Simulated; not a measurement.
# VSrO6Co, PBE: a self-consistent calculation at fixed positions

Program: an electronic-structure code (development build), plane waves with its own PAW datasets. The cell is a crystal's, with a point defect. It was generated, and needn't be a real material.

## Input

Lengths are in Å, energies in eV and positions fractional. Keys for the starting density, mixing and convergence are left out.

```yaml
crystal:
  lattice:
    - [-0.042163, 3.905876, 3.776628]
    - [3.855239, -0.059432, 3.793898]
    - [3.829979, 3.897887, -0.034173]
  atoms:
    - { symbol: V, position: [0.987099, 0.994224, 0.993282] }
    - { symbol: Sr, position: [0.770583, 0.743748, 0.739776] }
    - { symbol: O, position: [0.743744, 0.271649, 0.24205] }
    - { symbol: O, position: [0.266482, 0.722482, 0.289699] }
    - { symbol: O, position: [0.268248, 0.764997, 0.720066] }
    - { symbol: O, position: [0.722693, 0.244241, 0.767533] }
    - { symbol: O, position: [0.243539, 0.259135, 0.745275] }
    - { symbol: O, position: [0.740059, 0.766191, 0.239511] }
    - { symbol: Co, position: [0.508464, 0.491818, 0.48428] }
kpoints:
  mp_grid: { grid: [4, 4, 4], shift: [0.5, 0.0, 0.0] }
magnetization:
  spin_polarized: false
scf:
  occupations: { method: fermi_dirac }
  lower_state_search: "off"
hamiltonian:
  pseudopotentials: { kind: paw }
  xc: pbe
total_charge: 1
basis:
  ecutwfc: 420
```

## Result

- Free energy: -14992.8583 eV per cell, -1665.8731 eV per atom (its zero depends on the PAW datasets)
- Energy extrapolated to zero smearing: -14992.6670 eV per cell
- Valence electrons: 75
- k-points at the start of the run: 32
- Spin: not polarised

Electrons near each atom are the smooth valence density's integral over a sphere (radii in Å: V 1.40, Sr 1.40, O 0.95, Co 1.39). The spheres may overlap, only waves up to 11 Å⁻¹ are summed, and the values aren't ionic charges.

| Atom | Electrons |
|---|---|
| V 1 | 12.84 |
| Sr 2 | 7.99 |
| O 3 | 5.52 |
| O 4 | 5.52 |
| O 5 | 5.49 |
| O 6 | 5.50 |
| O 7 | 5.48 |
| O 8 | 5.57 |
| Co 9 | 18.06 |

Long-wave Fourier components of the smooth valence density, as its integral over the cell times exp(-iG·r), in electrons:

| h k l | d, Å | Re | Im |
|---|---|---|---|
| 0 1 0 | 4.501 | -5.18 | 6.15 |
| 1 0 0 | 4.475 | -5.74 | 8.09 |
| 0 0 1 | 4.464 | -5.83 | 5.67 |
| 1 1 1 | 4.411 | -6.12 | -6.19 |
| 1 0 1 | 3.931 | 27.3 | 5.49 |
| 0 1 1 | 3.863 | 26.8 | 1.07 |
| 1 1 0 | 3.802 | 26.5 | 1.77 |
| 1 -1 0 | 2.780 | 15.4 | -0.56 |
| 0 1 -1 | 2.751 | 15.5 | -3.90 |
| 1 1 2 | 2.732 | 15.2 | 5.67 |
| 1 0 -1 | 2.716 | 14.8 | 0.69 |
| 2 1 1 | 2.715 | 15.1 | 0.65 |
| 1 2 1 | 2.704 | 14.8 | 5.53 |
| 1 -1 1 | 2.378 | -1.63 | 3.44 |

This state isn't known to be the ground state.
